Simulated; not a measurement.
# Au2K2Te2Ba2O2Zn2Sb2, PBE: a self-consistent calculation at fixed positions

Program: an electronic-structure code (development build), plane waves with its own PAW datasets. The cell is a stack of two films. It was generated, and needn't be a real material.

## Input

Lengths are in Å, energies in eV and positions fractional. Keys for the starting density, mixing and convergence are left out.

```yaml
crystal:
  lattice:
    - [9.862603, 0.17151, -0.007613]
    - [-0.079817, -4.656638, 0.138344]
    - [-0.006969, -0.272143, 9.121776]
  atoms:
    - { symbol: Au, position: [0.152572, 0.774944, 0.080309] }
    - { symbol: Au, position: [0.652039, 0.287014, 0.237695] }
    - { symbol: K, position: [0.906458, 0.78077, 0.383808] }
    - { symbol: K, position: [0.408099, 0.758383, 0.37955] }
    - { symbol: Te, position: [0.647737, 0.797125, 0.097949] }
    - { symbol: Te, position: [0.119355, 0.294708, 0.24908] }
    - { symbol: Ba, position: [0.161716, 0.654892, 0.630929] }
    - { symbol: Ba, position: [0.473072, 0.112605, 0.86712] }
    - { symbol: O, position: [0.31538, 0.153809, 0.624778] }
    - { symbol: O, position: [0.311372, 0.710634, 0.887397] }
    - { symbol: Zn, position: [0.814949, 0.199673, 0.611462] }
    - { symbol: Zn, position: [0.824308, 0.68009, 0.863479] }
    - { symbol: Sb, position: [0.962822, 0.194874, 0.862989] }
    - { symbol: Sb, position: [0.63852, 0.66434, 0.627725] }
kpoints:
  mp_grid: { grid: [2, 4, 2], shift: [0.5, 0.5, 0.5] }
magnetization:
  spin_polarized: false
scf:
  occupations: { method: fermi_dirac }
  lower_state_search: "off"
hamiltonian:
  pseudopotentials: { kind: paw }
  xc: pbe
basis:
  ecutwfc: 420
```

## Result

- Free energy: -75977.9715 eV per cell, -5426.9980 eV per atom (its zero depends on the PAW datasets)
- Energy extrapolated to zero smearing: -75977.8415 eV per cell
- Valence electrons: 174
- k-points at the start of the run: 8
- Spin: not polarised

Electrons near each atom are the smooth valence density's integral over a sphere (radii in Å: Au 1.40, K 1.40, Te 1.40, Ba 1.40, O 0.95, Zn 1.40, Sb 1.40). The spheres may overlap, only waves up to 11 Å⁻¹ are summed, and the values aren't ionic charges.

| Atom | Electrons |
|---|---|
| Au 1 | 17.67 |
| Au 2 | 17.81 |
| K 3 | 7.88 |
| K 4 | 7.84 |
| Te 5 | 14.21 |
| Te 6 | 14.08 |
| Ba 7 | 7.34 |
| Ba 8 | 7.42 |
| O 9 | 5.44 |
| O 10 | 5.46 |
| Zn 11 | 11.05 |
| Zn 12 | 11.13 |
| Sb 13 | 13.06 |
| Sb 14 | 13.05 |

Long-wave Fourier components of the smooth valence density, as its integral over the cell times exp(-iG·r), in electrons:

| h k l | d, Å | Re | Im |
|---|---|---|---|
| 1 0 0 | 9.858 | 7.58 | 16.8 |
| 0 0 1 | 9.110 | 15.7 | -3.79 |
| 1 0 1 | 6.691 | 0.90 | -1.07 |
| 1 0 -1 | 6.691 | 13.7 | -9.35 |
| 2 0 0 | 4.929 | -17.0 | -28.2 |
| 0 1 0 | 4.648 | 0.48 | 13.7 |
| 0 0 2 | 4.555 | -16.3 | -14.1 |
| 2 0 1 | 4.335 | -38.0 | -16.6 |
| 2 0 -1 | 4.335 | 43.9 | -15.5 |
| 1 -1 0 | 4.261 | -6.56 | 6.00 |
| 0 1 1 | 4.244 | 2.49 | 14.9 |
| 1 1 0 | 4.150 | 5.88 | -12.4 |
| 1 0 2 | 4.135 | 3.50 | 3.59 |
| 1 0 -2 | 4.135 | -2.42 | -18.4 |

This state isn't known to be the ground state.
